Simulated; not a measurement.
# Ge2Cl6Rb2, PBE: a self-consistent calculation at fixed positions

Program: an electronic-structure code (development build), plane waves with its own PAW datasets. The cell is strained, with displaced atoms. It was generated, and needn't be a real material.

## Input

Lengths are in Å, energies in eV and positions fractional. Keys for the starting density, mixing and convergence are left out.

```yaml
crystal:
  lattice:
    - [7.729162, 0.081897, -0.1099]
    - [0.071163, 6.658403, -0.065363]
    - [-1.65545, -0.069142, 5.377459]
  atoms:
    - { symbol: Ge, position: [0.119454, 0.286218, 0.106091] }
    - { symbol: Ge, position: [0.88986, 0.75884, 0.935344] }
    - { symbol: Cl, position: [0.110812, 0.26822, 0.640753] }
    - { symbol: Cl, position: [0.884035, 0.758365, 0.327392] }
    - { symbol: Cl, position: [0.338122, 0.009333, 0.195079] }
    - { symbol: Cl, position: [0.660788, 0.521958, 0.831697] }
    - { symbol: Cl, position: [0.689799, 0.015939, 0.791956] }
    - { symbol: Cl, position: [0.327608, 0.509878, 0.170402] }
    - { symbol: Rb, position: [0.689378, 0.278782, 0.291672] }
    - { symbol: Rb, position: [0.292825, 0.756716, 0.68484] }
kpoints:
  mp_grid: { grid: [3, 3, 4], shift: [0.5, 0.5, 0.5] }
magnetization:
  spin_polarized: false
scf:
  occupations: { method: fermi_dirac }
  lower_state_search: "off"
hamiltonian:
  pseudopotentials: { kind: paw }
  xc: pbe
basis:
  ecutwfc: 420
```

## Result

- Free energy: -21614.0573 eV per cell, -2161.4057 eV per atom (its zero depends on the PAW datasets)
- Energy extrapolated to zero smearing: -21614.0573 eV per cell
- Valence electrons: 88
- k-points at the start of the run: 18
- Spin: not polarised

Electrons near each atom are the smooth valence density's integral over a sphere (radii in Å: Ge 1.40, Cl 1.28, Rb 1.40). The spheres may overlap, only waves up to 11 Å⁻¹ are summed, and the values aren't ionic charges.

| Atom | Electrons |
|---|---|
| Ge 1 | 12.74 |
| Ge 2 | 12.93 |
| Cl 3 | 6.19 |
| Cl 4 | 6.27 |
| Cl 5 | 6.22 |
| Cl 6 | 6.27 |
| Cl 7 | 6.25 |
| Cl 8 | 6.32 |
| Rb 9 | 7.49 |
| Rb 10 | 7.47 |

Long-wave Fourier components of the smooth valence density, as its integral over the cell times exp(-iG·r), in electrons:

| h k l | d, Å | Re | Im |
|---|---|---|---|
| 1 0 0 | 7.354 | 12.0 | -0.41 |
| 0 1 0 | 6.656 | -3.46 | 0.67 |
| 0 0 1 | 5.353 | 18.7 | -3.41 |
| 1 0 -1 | 5.146 | 15.7 | 2.65 |
| 1 1 0 | 4.971 | -11.2 | 3.09 |
| 1 -1 0 | 4.900 | 9.52 | 1.03 |
| 0 1 -1 | 4.211 | 11.0 | -0.50 |
| 0 1 1 | 4.133 | -16.6 | 4.42 |
| 1 1 -1 | 4.128 | -12.8 | 0.32 |
| 1 -1 -1 | 4.016 | 14.6 | 0.07 |
| 1 0 1 | 3.807 | 0.12 | 0.71 |
| 2 0 0 | 3.677 | -13.8 | -0.46 |
| 2 0 -1 | 3.589 | -3.20 | 2.85 |
| 0 2 0 | 3.328 | -20.3 | 6.07 |

This state isn't known to be the ground state.
